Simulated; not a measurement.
# Lu8P6, r2SCAN: a self-consistent calculation at fixed positions

Program: an electronic-structure code (development build), plane waves with its own PAW datasets. The cell is a known structure type with other elements put in, at an estimated volume. It was generated, and needn't be a real material.

## Input

Lengths are in Å, energies in eV and positions fractional. Keys for the starting density, mixing and convergence are left out.

```yaml
crystal:
  lattice:
    - [-4.263066, 4.263066, 4.263066]
    - [4.263066, -4.263066, 4.263066]
    - [4.263066, 4.263066, -4.263066]
  atoms:
    - { symbol: Lu, position: [0.13596, 0.13596, 0.13596] }
    - { symbol: Lu, position: [0.86404, 0.5, 0.0] }
    - { symbol: Lu, position: [0.5, 0.0, 0.36404] }
    - { symbol: Lu, position: [0.0, 0.86404, 0.5] }
    - { symbol: Lu, position: [0.36404, 0.5, 0.0] }
    - { symbol: Lu, position: [0.63596, 0.63596, 0.63596] }
    - { symbol: Lu, position: [0.0, 0.36404, 0.5] }
    - { symbol: Lu, position: [0.5, 0.0, 0.86404] }
    - { symbol: P, position: [0.25, 0.625, 0.375] }
    - { symbol: P, position: [0.375, 0.25, 0.625] }
    - { symbol: P, position: [0.75, 0.875, 0.125] }
    - { symbol: P, position: [0.125, 0.75, 0.875] }
    - { symbol: P, position: [0.625, 0.375, 0.25] }
    - { symbol: P, position: [0.875, 0.125, 0.75] }
kpoints:
  mp_grid: { grid: [3, 3, 3], shift: [0.5, 0.5, 0.5] }
magnetization:
  spin_polarized: false
scf:
  occupations: { method: fermi_dirac, width: 0.0113 }
  lower_state_search: "off"
hamiltonian:
  pseudopotentials: { kind: paw }
  xc: r2scan
basis:
  ecutwfc: 500
```

## Result

- Free energy: -122523.3196 eV per cell, -8751.6657 eV per atom (its zero depends on the PAW datasets)
- Energy extrapolated to zero smearing: -122523.3180 eV per cell
- Valence electrons: 230
- k-points at the start of the run: 4
- Spin: not polarised

Electrons near each atom are the smooth valence density's integral over a sphere (radii in Å: Lu 1.40, P 1.39). The spheres may overlap, only waves up to 11 Å⁻¹ are summed, and the values aren't ionic charges.

| Atom | Electrons |
|---|---|
| Lu 1 | 22.85 |
| Lu 2 | 22.85 |
| Lu 3 | 22.85 |
| Lu 4 | 22.85 |
| Lu 5 | 22.85 |
| Lu 6 | 22.85 |
| Lu 7 | 22.85 |
| Lu 8 | 22.85 |
| P 9 | 4.58 |
| P 10 | 4.58 |
| P 11 | 4.58 |
| P 12 | 4.58 |
| P 13 | 4.58 |
| P 14 | 4.58 |

Long-wave Fourier components of the smooth valence density, as its integral over the cell times exp(-iG·r), in electrons:

| h k l | d, Å | Re | Im |
|---|---|---|---|
| 0 1 1 | 3.481 | -37.3 | -29.9 |
| 0 1 -2 | 3.481 | -37.3 | -29.9 |
| 1 0 1 | 3.481 | -37.3 | -29.9 |
| 1 0 -2 | 3.481 | 37.3 | 29.9 |
| 1 -2 0 | 3.481 | -37.3 | -29.9 |
| 1 -2 1 | 3.481 | 37.3 | 29.9 |
| 2 -1 0 | 3.481 | 37.3 | -29.9 |
| 2 -1 -1 | 3.481 | 37.3 | -29.9 |
| 0 2 -1 | 3.481 | 37.3 | -29.9 |
| 1 1 0 | 3.481 | -37.3 | -29.9 |
| 1 1 -2 | 3.481 | 37.3 | 29.9 |
| 2 0 -1 | 3.481 | -37.3 | 29.9 |
| 0 0 2 | 3.014 | 55.8 | 0.00 |
| 0 2 0 | 3.014 | 55.8 | 0.00 |

This state isn't known to be the ground state.
